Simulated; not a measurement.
# Cu2Ga2Se4, PBEsol with spin-orbit coupling: a self-consistent calculation at fixed positions

Program: an electronic-structure code (development build), plane waves with its own PAW datasets. The cell matches entry 1563485 of the Crystallography Open Database, at 1.011 times its volume per atom.

## Input

Lengths are in Å, energies in eV and positions fractional. Keys for the starting density, mixing and convergence are left out.

```yaml
crystal:
  lattice:
    - [0.0, 5.64004, 0.0]
    - [5.64004, 0.0, 0.0]
    - [2.82002, 2.82002, -5.533545]
  atoms:
    - { symbol: Cu, position: [0.0, 0.0, 0.0], spin: 1, spin_axis: [0.41344, 0.41344, -0.81126] }
    - { symbol: Cu, position: [0.75, 0.25, 0.5], spin: 1, spin_axis: [0.41344, 0.41344, -0.81126] }
    - { symbol: Ga, position: [0.5, 0.5, 0.0] }
    - { symbol: Ga, position: [0.25, 0.75, 0.5] }
    - { symbol: Se, position: [0.375, 0.37562, 0.75] }
    - { symbol: Se, position: [0.62438, 0.125, 0.25] }
    - { symbol: Se, position: [0.875, 0.87438, 0.75] }
    - { symbol: Se, position: [0.12562, 0.625, 0.25] }
kpoints:
  mp_grid: { grid: [4, 4, 3], shift: [0.5, 0.5, 0.0] }
magnetization:
  noncollinear: true
  spin_orbit: true
scf:
  occupations: { method: fermi_dirac }
hamiltonian:
  pseudopotentials: { kind: paw_fr }
  xc: pbesol
basis:
  ecutwfc: 420
```

## Result

- Free energy: -42365.8571 eV per cell, -5295.7321 eV per atom (its zero depends on the PAW datasets)
- Energy extrapolated to zero smearing: -42365.8566 eV per cell
- Valence electrons: 128
- k-points at the start of the run: 26
- Spin: spinor wavefunctions, with every site's spin moment under 0.01 μB

Electrons near each atom are the smooth valence density's integral over a sphere (radii in Å: Cu 1.40, Ga 1.40, Se 1.40). The spheres may overlap, only waves up to 11 Å⁻¹ are summed, and the values aren't ionic charges.

| Atom | Electrons |
|---|---|
| Cu 1 | 18.54 |
| Cu 2 | 18.54 |
| Ga 3 | 12.10 |
| Ga 4 | 12.10 |
| Se 5 | 15.11 |
| Se 6 | 15.11 |
| Se 7 | 15.11 |
| Se 8 | 15.11 |

Long-wave Fourier components of the smooth valence density, as its integral over the cell times exp(-iG·r), in electrons:

| h k l | d, Å | Re | Im |
|---|---|---|---|
| 0 1 0 | 5.025 | 5.96 | -5.96 |
| 0 1 1 | 5.025 | 5.96 | 5.96 |
| 1 0 0 | 5.025 | 5.96 | 5.96 |
| 1 0 1 | 5.025 | 5.96 | -5.96 |
| 1 1 0 | 3.235 | 48.8 | 45.5 |
| 1 1 2 | 3.235 | 48.8 | -45.5 |
| 1 -1 1 | 3.235 | 48.8 | 45.6 |
| 1 -1 -1 | 3.235 | 48.8 | -45.6 |
| 0 1 2 | 3.087 | 5.71 | -5.71 |
| 0 1 -1 | 3.087 | 5.71 | 5.71 |
| 1 0 2 | 3.087 | 5.71 | 5.71 |
| 1 0 -1 | 3.087 | 5.71 | -5.71 |
| 0 2 1 | 2.820 | 4.05 | 0.00 |
| 2 0 1 | 2.820 | 4.05 | 0.00 |

This state isn't known to be the ground state.
